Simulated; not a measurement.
# Tm2H4, r2SCAN: a self-consistent calculation at fixed positions

Program: an electronic-structure code (development build), plane waves with its own PAW datasets. The cell is a slab in vacuum. It was generated, and needn't be a real material.

## Input

Lengths are in Å, energies in eV and positions fractional. Keys for the starting density, mixing and convergence are left out.

```yaml
crystal:
  lattice:
    - [3.469946, 0.0, 0.0]
    - [1.791381, -3.088532, 0.0]
    - [0.0, 0.0, 18.590971]
  atoms:
    - { symbol: Tm, position: [0.337802, 0.228485, 0.129913], spin: 2.0 }
    - { symbol: Tm, position: [0.827847, 0.610785, 0.292358], spin: -2.0 }
    - { symbol: H, position: [0.289661, 0.284284, 0.02019] }
    - { symbol: H, position: [0.715129, 0.476741, 0.175794] }
    - { symbol: H, position: [0.965297, 0.945252, 0.0829] }
    - { symbol: H, position: [0.350141, 0.250474, 0.243654] }
kpoints:
  mp_grid: { grid: [6, 6, 1], shift: [0.5, 0.5, 0.0] }
magnetization:
  spin_polarized: true
scf:
  occupations: { method: fermi_dirac }
hamiltonian:
  pseudopotentials: { kind: paw }
  xc: r2scan
basis:
  ecutwfc: 500
```

## Result

- Free energy: -25909.3284 eV per cell, -4318.2214 eV per atom (its zero depends on the PAW datasets)
- Energy extrapolated to zero smearing: -25909.2610 eV per cell
- Valence electrons: 50
- k-points at the start of the run: 18
- Spin: collinear
- Total spin moment of the cell: about 0.8 μB

Electrons near each atom are the smooth valence density's integral over a sphere (radii in Å: Tm 1.40, H 0.66). The spheres may overlap, only waves up to 11 Å⁻¹ are summed, and the values aren't ionic charges. The spin moments are the program's own, from other spheres that don't overlap.

| Atom | Electrons | Spin moment, μB |
|---|---|---|
| Tm 1 | 20.87 | 1.72 |
| Tm 2 | 20.85 | -1.47 |
| H 3 | 0.57 | 0.28 |
| H 4 | 0.72 | 0.01 |
| H 5 | 0.67 | 0.02 |
| H 6 | 0.76 | 0.01 |

Long-wave Fourier components of the smooth valence density, as its integral over the cell times exp(-iG·r), in electrons:

| h k l | d, Å | Re | Im |
|---|---|---|---|
| 0 0 1 | 18.591 | 12.0 | -40.8 |
| 0 0 2 | 9.296 | -20.2 | -12.6 |
| 0 0 3 | 6.197 | -1.23 | 1.16 |
| 0 0 4 | 4.648 | -8.49 | -14.5 |
| 0 0 5 | 3.718 | -26.6 | 8.71 |
| 0 0 6 | 3.099 | 3.11 | 30.9 |
| 0 1 0 | 3.088 | -10.2 | -6.98 |
| 1 1 0 | 3.049 | -29.4 | 0.95 |
| 0 1 1 | 3.047 | 2.26 | -3.52 |
| 0 1 -1 | 3.047 | 7.32 | -24.4 |
| 1 1 1 | 3.009 | -7.02 | 30.9 |
| 1 1 -1 | 3.009 | -5.01 | -18.3 |
| 1 0 0 | 3.002 | -0.83 | 0.02 |
| 1 0 1 | 2.963 | -3.49 | -13.8 |

This state isn't known to be the ground state. An open f shell has many self-consistent states, and a run often ends in a higher one.
